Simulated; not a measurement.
# Ni2O2, PBE: a self-consistent calculation at fixed positions

Program: an electronic-structure code (development build), plane waves with its own PAW datasets. The cell is a known structure type with other elements put in, at an estimated volume. It was generated, and needn't be a real material.

## Input

Lengths are in Å, energies in eV and positions fractional. Keys for the starting density, mixing and convergence are left out.

```yaml
crystal:
  lattice:
    - [4.20453385, 2.10226693, 2.10226693]
    - [2.10226693, 4.20453385, 2.10226693]
    - [2.10226693, 2.10226693, 4.20453385]
  atoms:
    - { symbol: Ni, position: [0.0, 0.0, 0.0], spin: 2.0 }
    - { symbol: Ni, position: [0.5, 0.5, 0.5], spin: 2.0 }
    - { symbol: O, position: [0.25, 0.25, 0.25] }
    - { symbol: O, position: [0.75, 0.75, 0.75] }
kpoints:
  mp_grid: { grid: [7, 7, 7], shift: [0.5, 0.5, 0.5] }
magnetization:
  spin_polarized: true
scf:
  occupations: { method: fermi_dirac, width: 0.0605 }
hamiltonian:
  pseudopotentials: { kind: paw }
  xc: pbe
basis:
  ecutwfc: 420
```

## Result

- Free energy: -12811.8794 eV per cell, -3202.9698 eV per atom (its zero depends on the PAW datasets)
- Energy extrapolated to zero smearing: -12811.8794 eV per cell
- Valence electrons: 48
- k-points at the start of the run: 172 (the crystal's symmetry wasn't imposed)
- Spin: collinear
- Total spin moment of the cell: about 0.0 μB

Electrons near each atom are the smooth valence density's integral over a sphere (radii in Å: Ni 1.38, O 0.95). The spheres may overlap, only waves up to 11 Å⁻¹ are summed, and the values aren't ionic charges. The spin moments are the program's own, from other spheres that don't overlap.

| Atom | Electrons | Spin moment, μB |
|---|---|---|
| Ni 1 | 17.61 | -1.38 |
| Ni 2 | 17.61 | 1.38 |
| O 3 | 5.65 | 0.00 |
| O 4 | 5.65 | 0.00 |

Long-wave Fourier components of the smooth valence density, as its integral over the cell times exp(-iG·r), in electrons:

| h k l | d, Å | Re | Im |
|---|---|---|---|
| 2 2 2 | 2.428 | 16.6 | 0.00 |
| 1 1 0 | 2.428 | 16.6 | 0.00 |
| 0 1 1 | 2.428 | 16.6 | 0.00 |
| 1 0 1 | 2.428 | 16.6 | 0.00 |
| 1 2 1 | 2.102 | 28.2 | 0.00 |
| 2 1 1 | 2.102 | 28.2 | 0.00 |
| 1 1 2 | 2.102 | 28.2 | 0.00 |
| 3 2 3 | 1.486 | 19.1 | 0.00 |
| 3 3 2 | 1.486 | 19.1 | 0.00 |
| 2 3 3 | 1.486 | 19.1 | 0.00 |
| 0 1 -1 | 1.486 | 19.1 | 0.00 |
| 1 0 -1 | 1.486 | 19.1 | 0.00 |
| 1 -1 0 | 1.486 | 19.1 | 0.00 |
| 4 3 3 | 1.268 | 10.1 | 0.00 |

This state isn't known to be the ground state.
